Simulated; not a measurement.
# Ta2Se8Cu2K4, PBE: a self-consistent calculation at fixed positions

Program: an electronic-structure code (development build), plane waves with its own PAW datasets. The cell is strained, with displaced atoms. It was generated, and needn't be a real material.

## Input

Lengths are in Å, energies in eV and positions fractional. Keys for the starting density, mixing and convergence are left out.

```yaml
crystal:
  lattice:
    - [-5.547952, 0.005064, 0.008337]
    - [2.756573, -0.08294, 11.505727]
    - [2.768024, 6.498833, -0.049446]
  atoms:
    - { symbol: Ta, position: [0.649908, 0.250006, 0.253463] }
    - { symbol: Ta, position: [0.385699, 0.751811, 0.755881] }
    - { symbol: Se, position: [0.550977, 0.367165, 0.461983] }
    - { symbol: Se, position: [0.826049, 0.366211, 0.0471] }
    - { symbol: Se, position: [0.225316, 0.132305, 0.038085] }
    - { symbol: Se, position: [0.913447, 0.139493, 0.454713] }
    - { symbol: Se, position: [0.453199, 0.633199, 0.544542] }
    - { symbol: Se, position: [0.182192, 0.63121, 0.960622] }
    - { symbol: Se, position: [0.77129, 0.863566, 0.957965] }
    - { symbol: Se, position: [0.08721, 0.868676, 0.546545] }
    - { symbol: Cu, position: [0.122381, 0.251954, 0.254113] }
    - { symbol: Cu, position: [0.87187, 0.745274, 0.757613] }
    - { symbol: K, position: [0.442041, 0.888, 0.245453] }
    - { symbol: K, position: [0.809967, 0.61187, 0.253438] }
    - { symbol: K, position: [0.551659, 0.107923, 0.752967] }
    - { symbol: K, position: [0.206332, 0.390299, 0.749026] }
kpoints:
  mp_grid: { grid: [4, 2, 3], shift: [0.0, 0.5, 0.5] }
magnetization:
  spin_polarized: false
scf:
  occupations: { method: fermi_dirac, width: 0.0627 }
  lower_state_search: "off"
hamiltonian:
  pseudopotentials: { kind: paw }
  xc: pbe
basis:
  ecutwfc: 420
```

## Result

- Free energy: -83031.8688 eV per cell, -5189.4918 eV per atom (its zero depends on the PAW datasets)
- Energy extrapolated to zero smearing: -83031.8688 eV per cell
- Valence electrons: 228
- k-points at the start of the run: 12
- Spin: not polarised

Electrons near each atom are the smooth valence density's integral over a sphere (radii in Å: Ta 1.40, Se 1.40, Cu 1.40, K 1.40). The spheres may overlap, only waves up to 11 Å⁻¹ are summed, and the values aren't ionic charges.

| Atom | Electrons |
|---|---|
| Ta 1 | 11.80 |
| Ta 2 | 11.74 |
| Se 3 | 15.20 |
| Se 4 | 15.33 |
| Se 5 | 15.18 |
| Se 6 | 15.44 |
| Se 7 | 15.27 |
| Se 8 | 15.23 |
| Se 9 | 15.38 |
| Se 10 | 15.21 |
| Cu 11 | 18.90 |
| Cu 12 | 18.86 |
| K 13 | 7.82 |
| K 14 | 7.83 |
| K 15 | 7.82 |
| K 16 | 7.83 |

Long-wave Fourier components of the smooth valence density, as its integral over the cell times exp(-iG·r), in electrons:

| h k l | d, Å | Re | Im |
|---|---|---|---|
| 0 1 0 | 11.509 | -1.22 | -0.16 |
| 0 0 1 | 6.501 | 0.90 | 0.34 |
| 0 2 0 | 5.755 | -63.3 | -0.27 |
| 0 1 -1 | 5.694 | 60.3 | 2.30 |
| 0 1 1 | 5.627 | -58.7 | 2.87 |
| 1 -1 0 | 4.988 | 13.9 | 2.21 |
| 1 0 -1 | 4.987 | 13.1 | 3.24 |
| 1 0 0 | 4.982 | 15.5 | 1.40 |
| 1 -1 -1 | 4.970 | -17.6 | -3.11 |
| 0 2 -1 | 4.339 | -0.97 | -1.40 |
| 0 2 1 | 4.279 | 0.96 | 0.23 |
| 1 1 -1 | 4.263 | -14.3 | 2.81 |
| 1 -2 0 | 4.256 | 11.6 | -3.05 |
| 1 1 0 | 4.246 | 12.2 | -3.40 |

This state isn't known to be the ground state.
